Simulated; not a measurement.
# Pb3Lu, a composed functional: a self-consistent calculation at fixed positions

Program: an electronic-structure code (development build), plane waves with its own PAW datasets. The cell is strained, with displaced atoms. It was generated, and needn't be a real material.

## Input

Lengths are in Å, energies in eV and positions fractional. Keys for the starting density, mixing and convergence are left out.

```yaml
crystal:
  lattice:
    - [4.861531, 0.124045, 0.056302]
    - [0.124045, 4.567786, -0.073026]
    - [0.056302, -0.073026, 4.823221]
  atoms:
    - { symbol: Pb, position: [0.077695, 0.580403, 0.503835] }
    - { symbol: Pb, position: [0.492417, 0.988573, 0.499104] }
    - { symbol: Pb, position: [0.485381, 0.505962, 0.058436] }
    - { symbol: Lu, position: [0.954604, 0.029612, 0.019981] }
kpoints:
  mp_grid: { grid: [2, 3, 2], shift: [0, 0, 0] }
magnetization:
  spin_polarized: false
scf:
  occupations: { method: fermi_dirac, width: 0.0126 }
hamiltonian:
  pseudopotentials: { kind: paw }
  xc: { preset: r2scan0, exx: 0.24 }
basis:
  ecutwfc: 500
```

## Result

The hybrid ran on the mesh above. Its free energy and density were then corrected to a 4×4×4 mesh, by adding the change that an r2SCAN run showed between the two meshes.

- Free energy: -50494.5742 eV per cell, -12623.6435 eV per atom (its zero depends on the PAW datasets)
- Valence electrons: 67
- k-points at the start of the run: 8
- Spin: not polarised

Electrons near each atom are the smooth valence density's integral over a sphere (radii in Å: Pb 1.40, Lu 1.40). The spheres may overlap, only waves up to 11 Å⁻¹ are summed, and the values aren't ionic charges.

| Atom | Electrons |
|---|---|
| Pb 1 | 12.21 |
| Pb 2 | 12.18 |
| Pb 3 | 12.17 |
| Lu 4 | 22.72 |

Long-wave Fourier components of the smooth valence density, as its integral over the cell times exp(-iG·r), in electrons:

| h k l | d, Å | Re | Im |
|---|---|---|---|
| 1 0 0 | 4.855 | 8.23 | -0.57 |
| 0 0 1 | 4.820 | 9.40 | -6.26 |
| 0 1 0 | 4.561 | 11.1 | 2.36 |
| 1 0 1 | 3.463 | 11.0 | 9.92 |
| 1 1 0 | 3.416 | 13.6 | 8.45 |
| 1 0 -1 | 3.380 | 9.95 | 7.68 |
| 0 1 -1 | 3.368 | 9.24 | -8.20 |
| 0 1 1 | 3.261 | 8.37 | -7.01 |
| 1 -1 0 | 3.240 | 7.60 | 9.15 |
| 1 1 -1 | 2.796 | 33.1 | 1.60 |
| 1 1 1 | 2.779 | 33.4 | -7.53 |
| 1 -1 1 | 2.739 | 35.3 | 3.70 |
| 1 -1 -1 | 2.641 | 31.6 | 12.0 |
| 2 0 0 | 2.428 | 27.2 | 4.78 |

This state isn't known to be the ground state.
